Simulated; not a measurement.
# O2Li5CuS, a composed functional: a self-consistent calculation at fixed positions

Program: an electronic-structure code (development build), plane waves with its own PAW datasets. The cell is a known structure type with other elements put in, then strained and with its atoms displaced. It was generated, and needn't be a real material.

## Input

Lengths are in Å, energies in eV and positions fractional. Keys for the starting density, mixing and convergence are left out.

```yaml
crystal:
  lattice:
    - [4.096138, 0.091994, -0.021432]
    - [0.091994, 4.016575, -0.150079]
    - [-0.038587, -0.270205, 7.454444]
  atoms:
    - { symbol: O, position: [0.992542, 0.996674, 0.226641] }
    - { symbol: O, position: [0.032744, 0.017987, 0.785249] }
    - { symbol: Li, position: [0.49562, 0.993481, 0.256955] }
    - { symbol: Li, position: [0.007526, 0.495977, 0.270461] }
    - { symbol: Li, position: [0.490597, 0.987009, 0.734881] }
    - { symbol: Li, position: [0.001455, 0.510337, 0.747032] }
    - { symbol: Cu, position: [0.988819, 0.005941, 0.993291] }
    - { symbol: Li, position: [0.990481, 0.028149, 0.491198] }
    - { symbol: S, position: [0.502955, 0.52262, 0.510718] }
kpoints:
  mp_grid: { grid: [5, 5, 3], shift: [0.0, 0.5, 0.0] }
magnetization:
  spin_polarized: false
scf:
  occupations: { method: fermi_dirac, width: 0.013 }
  lower_state_search: "off"
hamiltonian:
  pseudopotentials: { kind: paw }
  xc: { exchange: { b88: 0.65, pbe: 0.35 }, correlation: pbe }
basis:
  ecutwfc: 420
```

## Result

- Free energy: -9702.9044 eV per cell, -1078.1005 eV per atom (its zero depends on the PAW datasets)
- Energy extrapolated to zero smearing: -9702.9044 eV per cell
- Valence electrons: 52
- k-points at the start of the run: 38
- Spin: not polarised

Electrons near each atom are the smooth valence density's integral over a sphere (radii in Å: O 0.95, Li 1.40, Cu 1.40, S 1.32). The spheres may overlap, only waves up to 11 Å⁻¹ are summed, and the values aren't ionic charges.

| Atom | Electrons |
|---|---|
| O 1 | 5.74 |
| O 2 | 5.89 |
| Li 3 | 2.89 |
| Li 4 | 2.99 |
| Li 5 | 3.09 |
| Li 6 | 3.01 |
| Cu 7 | 20.27 |
| Li 8 | 2.94 |
| S 9 | 5.33 |

Long-wave Fourier components of the smooth valence density, as its integral over the cell times exp(-iG·r), in electrons:

| h k l | d, Å | Re | Im |
|---|---|---|---|
| 0 0 1 | 7.439 | 11.3 | 0.91 |
| 1 0 0 | 4.093 | 24.8 | 0.21 |
| 0 1 0 | 4.005 | 24.8 | -0.55 |
| 0 0 2 | 3.720 | 3.74 | 2.03 |
| 0 1 -1 | 3.640 | 18.7 | -1.03 |
| 1 0 -1 | 3.598 | 17.7 | 0.62 |
| 1 0 1 | 3.574 | 20.0 | 0.88 |
| 0 1 1 | 3.424 | 18.8 | -0.65 |
| 1 1 0 | 2.929 | 20.1 | -1.46 |
| 0 1 -2 | 2.831 | 4.84 | -2.17 |
| 1 -1 0 | 2.801 | 19.4 | 2.02 |
| 1 1 -1 | 2.782 | 10.3 | 0.44 |
| 1 0 -2 | 2.764 | 5.06 | -0.81 |
| 1 0 2 | 2.742 | 5.80 | 4.79 |

This state isn't known to be the ground state.
